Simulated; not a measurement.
# Mn2NbO3, PBE: a self-consistent calculation at fixed positions

Program: an electronic-structure code (development build), plane waves with its own PAW datasets. The cell is a known structure type with other elements put in, then strained and with its atoms displaced. It was generated, and needn't be a real material.

## Input

Lengths are in Å, energies in eV and positions fractional. Keys for the starting density, mixing and convergence are left out.

```yaml
crystal:
  lattice:
    - [2.600204, 4.610521, -0.065881]
    - [-2.577177, 4.597226, -0.064336]
    - [-0.001039, -0.050554, 3.495735]
  atoms:
    - { symbol: Mn, position: [0.365066, 0.326264, 0.487579], spin: 4.5, spin_axis: [1.0, 0.0, 0.0] }
    - { symbol: Mn, position: [0.641548, 0.678099, 0.474677], spin: 4.5, spin_axis: [-0.5, 0.86602, 0.0] }
    - { symbol: Nb, position: [0.0139, 0.996141, 0.017683], spin: 1, spin_axis: [-0.49999, -0.86603, 0.0] }
    - { symbol: O, position: [0.505227, 0.462022, 0.022182] }
    - { symbol: O, position: [0.516219, 0.981942, 0.967949] }
    - { symbol: O, position: [0.975223, 0.468334, 0.002194] }
kpoints:
  mp_grid: { grid: [4, 4, 5], shift: [0.5, 0.5, 0.0] }
magnetization:
  noncollinear: true
  spin_orbit: false
scf:
  occupations: { method: fermi_dirac }
hamiltonian:
  pseudopotentials: { kind: paw }
  xc: pbe
basis:
  ecutwfc: 420
```

## Result

- Free energy: -14048.7518 eV per cell, -2341.4586 eV per atom (its zero depends on the PAW datasets)
- Energy extrapolated to zero smearing: -14048.6837 eV per cell
- Valence electrons: 61
- k-points at the start of the run: 40
- Spin: spinor wavefunctions
- Total spin moment of the cell: about (3.7, 6.4, 0.0) μB

Electrons near each atom are the smooth valence density's integral over a sphere (radii in Å: Mn 1.40, Nb 1.40, O 0.95). The spheres may overlap, only waves up to 11 Å⁻¹ are summed, and the values aren't ionic charges. The spin moments are the program's own, under a smooth weight round each atom that overlaps its neighbours', so an atom can show some of a neighbour's spin and they needn't add up to the total.

| Atom | Electrons | Spin moment (x, y, z), μB |
|---|---|---|
| Mn 1 | 13.97 | 1.94, 3.33, 0.00 |
| Mn 2 | 13.97 | 1.93, 3.32, 0.00 |
| Nb 3 | 10.75 | -0.42, -0.72, 0.00 |
| O 4 | 5.57 | 0.15, 0.26, 0.00 |
| O 5 | 5.54 | 0.13, 0.22, 0.00 |
| O 6 | 5.51 | 0.09, 0.15, 0.00 |

Long-wave Fourier components of the smooth valence density, as its integral over the cell times exp(-iG·r), in electrons:

| h k l | d, Å | Re | Im |
|---|---|---|---|
| 1 1 0 | 4.602 | -5.47 | -1.12 |
| 1 0 0 | 4.522 | -12.0 | 1.04 |
| 0 1 0 | 4.503 | -6.86 | -1.33 |
| 0 0 1 | 3.495 | -0.23 | -3.26 |
| 1 1 -1 | 2.822 | 10.3 | -0.33 |
| 1 0 -1 | 2.785 | 13.9 | 0.00 |
| 0 1 -1 | 2.779 | 10.1 | -3.15 |
| 1 0 1 | 2.746 | 14.7 | 1.03 |
| 1 1 1 | 2.746 | 8.77 | -2.50 |
| 0 1 1 | 2.743 | 10.9 | 0.53 |
| 2 1 0 | 2.645 | 20.5 | -4.97 |
| 1 2 0 | 2.634 | 20.6 | -1.27 |
| 1 -1 0 | 2.589 | 19.9 | -0.78 |
| 2 2 0 | 2.301 | 2.42 | 4.03 |

This state isn't known to be the ground state.
